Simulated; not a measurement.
# Tm2Si2O7, a composed functional: a self-consistent calculation at fixed positions

Program: an electronic-structure code (development build), plane waves with its own PAW datasets. The cell is strained, with displaced atoms. It was generated, and needn't be a real material.

## Input

Lengths are in Å, energies in eV and positions fractional. Keys for the starting density, mixing and convergence are left out.

```yaml
crystal:
  lattice:
    - [3.4061, 4.417082, 0.009901]
    - [3.424528, -4.431195, 0.015552]
    - [0.942516, 0.000933, -4.55578]
  atoms:
    - { symbol: Tm, position: [0.702241, 0.306079, 0.504703] }
    - { symbol: Tm, position: [0.302772, 0.69479, 0.506336] }
    - { symbol: Si, position: [0.213059, 0.210954, 0.091596] }
    - { symbol: Si, position: [0.784358, 0.776122, 0.916709] }
    - { symbol: O, position: [0.371288, 0.373707, 0.785659] }
    - { symbol: O, position: [0.62309, 0.618735, 0.21473] }
    - { symbol: O, position: [0.998738, 0.000744, 0.005314] }
    - { symbol: O, position: [0.38188, 0.077238, 0.28588] }
    - { symbol: O, position: [0.916034, 0.617674, 0.722923] }
    - { symbol: O, position: [0.615594, 0.919701, 0.710359] }
    - { symbol: O, position: [0.086645, 0.38024, 0.266286] }
kpoints:
  mp_grid: { grid: [4, 4, 4], shift: [0.0, 0.0, 0.0] }
magnetization:
  spin_polarized: false
scf:
  occupations: { method: tetrahedron }
  lower_state_search: "off"
hamiltonian:
  pseudopotentials: { kind: paw }
  xc:
    exchange: { pbe: { weight: 1.0, kappa: 0.714, mu: 0.1587 } }
    correlation: pbe
basis:
  ecutwfc: 420
```

## Result

- Free energy: -30857.9523 eV per cell, -2805.2684 eV per atom (its zero depends on the PAW datasets)
- Valence electrons: 96
- k-points at the start of the run: 36
- Spin: not polarised

Electrons near each atom are the smooth valence density's integral over a sphere (radii in Å: Tm 1.40, Si 1.40, O 0.95). The spheres may overlap, only waves up to 11 Å⁻¹ are summed, and the values aren't ionic charges.

| Atom | Electrons |
|---|---|
| Tm 1 | 20.99 |
| Tm 2 | 21.01 |
| Si 3 | 7.82 |
| Si 4 | 7.37 |
| O 5 | 5.84 |
| O 6 | 5.87 |
| O 7 | 5.99 |
| O 8 | 5.84 |
| O 9 | 5.89 |
| O 10 | 5.81 |
| O 11 | 5.89 |

Long-wave Fourier components of the smooth valence density, as its integral over the cell times exp(-iG·r), in electrons:

| h k l | d, Å | Re | Im |
|---|---|---|---|
| 0 1 0 | 5.350 | -13.4 | -0.12 |
| 1 0 0 | 5.327 | -12.2 | -0.06 |
| 0 0 1 | 4.559 | -30.4 | 0.93 |
| 1 -1 0 | 4.424 | -15.9 | 0.32 |
| 0 1 1 | 3.778 | 8.53 | -0.93 |
| 1 0 1 | 3.773 | 9.45 | -0.85 |
| 1 1 0 | 3.347 | 16.9 | -0.87 |
| 0 1 -1 | 3.227 | 19.4 | 0.20 |
| 1 0 -1 | 3.220 | 19.7 | 0.10 |
| 1 -1 1 | 3.177 | 35.2 | -1.34 |
| 1 -1 -1 | 3.173 | 35.1 | 1.05 |
| 1 1 1 | 2.998 | -38.1 | 1.11 |
| 1 -2 0 | 2.703 | 20.9 | 0.04 |
| 2 -1 0 | 2.695 | 22.1 | -0.75 |

This state isn't known to be the ground state.
